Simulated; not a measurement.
# Rh4P2, r2SCANh: a self-consistent calculation at fixed positions

Program: an electronic-structure code (development build), plane waves with its own PAW datasets. The cell is strained, with displaced atoms. It was generated, and needn't be a real material.

## Input

Lengths are in Å, energies in eV and positions fractional. Keys for the starting density, mixing and convergence are left out.

```yaml
crystal:
  lattice:
    - [-2.74693, 5.555852, 2.822901]
    - [2.800238, 0.049082, 2.778045]
    - [2.784053, 2.763854, 0.065267]
  atoms:
    - { symbol: Rh, position: [0.123199, 0.368209, 0.25287] }
    - { symbol: Rh, position: [0.625755, 0.880833, 0.244091] }
    - { symbol: Rh, position: [0.381514, 0.120159, 0.752236] }
    - { symbol: Rh, position: [0.878479, 0.611413, 0.746167] }
    - { symbol: P, position: [0.000391, 0.001328, 0.001152] }
    - { symbol: P, position: [0.505968, 0.496711, 0.992983] }
kpoints:
  mp_grid: { grid: [2, 3, 4], shift: [0, 0, 0] }
magnetization:
  spin_polarized: false
scf:
  occupations: { method: fermi_dirac }
hamiltonian:
  pseudopotentials: { kind: paw }
  xc: r2scanh
basis:
  ecutwfc: 500
```

## Result

The hybrid ran on the mesh above. Its free energy and density were then corrected to a 3×5×6 mesh, by adding the change that an r2SCAN run showed between the two meshes.

- Free energy: -27181.9633 eV per cell, -4530.3272 eV per atom (its zero depends on the PAW datasets)
- Valence electrons: 78
- k-points at the start of the run: 14
- Spin: not polarised

Electrons near each atom are the smooth valence density's integral over a sphere (radii in Å: Rh 1.40, P 1.39). The spheres may overlap, only waves up to 11 Å⁻¹ are summed, and the values aren't ionic charges.

| Atom | Electrons |
|---|---|
| Rh 1 | 16.61 |
| Rh 2 | 16.66 |
| Rh 3 | 16.61 |
| Rh 4 | 16.67 |
| P 5 | 5.43 |
| P 6 | 5.42 |

Long-wave Fourier components of the smooth valence density, as the integral over the cell of the density times exp(-iG·r), in electrons:

| h k l | d, Å | Re | Im |
|---|---|---|---|
| 1 0 0 | 6.411 | -0.02 | 0.52 |
| 0 1 1 | 3.373 | 0.63 | -1.11 |
| 0 1 0 | 3.310 | 0.23 | -1.20 |
| 1 0 1 | 3.298 | -0.81 | -0.18 |
| 1 1 1 | 3.247 | 4.40 | 0.06 |
| 2 0 0 | 3.205 | 5.50 | -0.20 |
| 1 -1 0 | 3.170 | 1.80 | -0.02 |
| 0 0 1 | 3.146 | 3.85 | 0.07 |
| 1 -1 -1 | 2.779 | -37.1 | 1.95 |
| 2 0 1 | 2.758 | -36.9 | 0.77 |
| 1 1 0 | 2.755 | -36.9 | -0.70 |
| 2 1 1 | 2.577 | 0.49 | 1.23 |
| 2 -1 0 | 2.529 | 0.19 | -0.29 |
| 1 0 -1 | 2.509 | -0.58 | 0.44 |

This state isn't known to be the ground state.
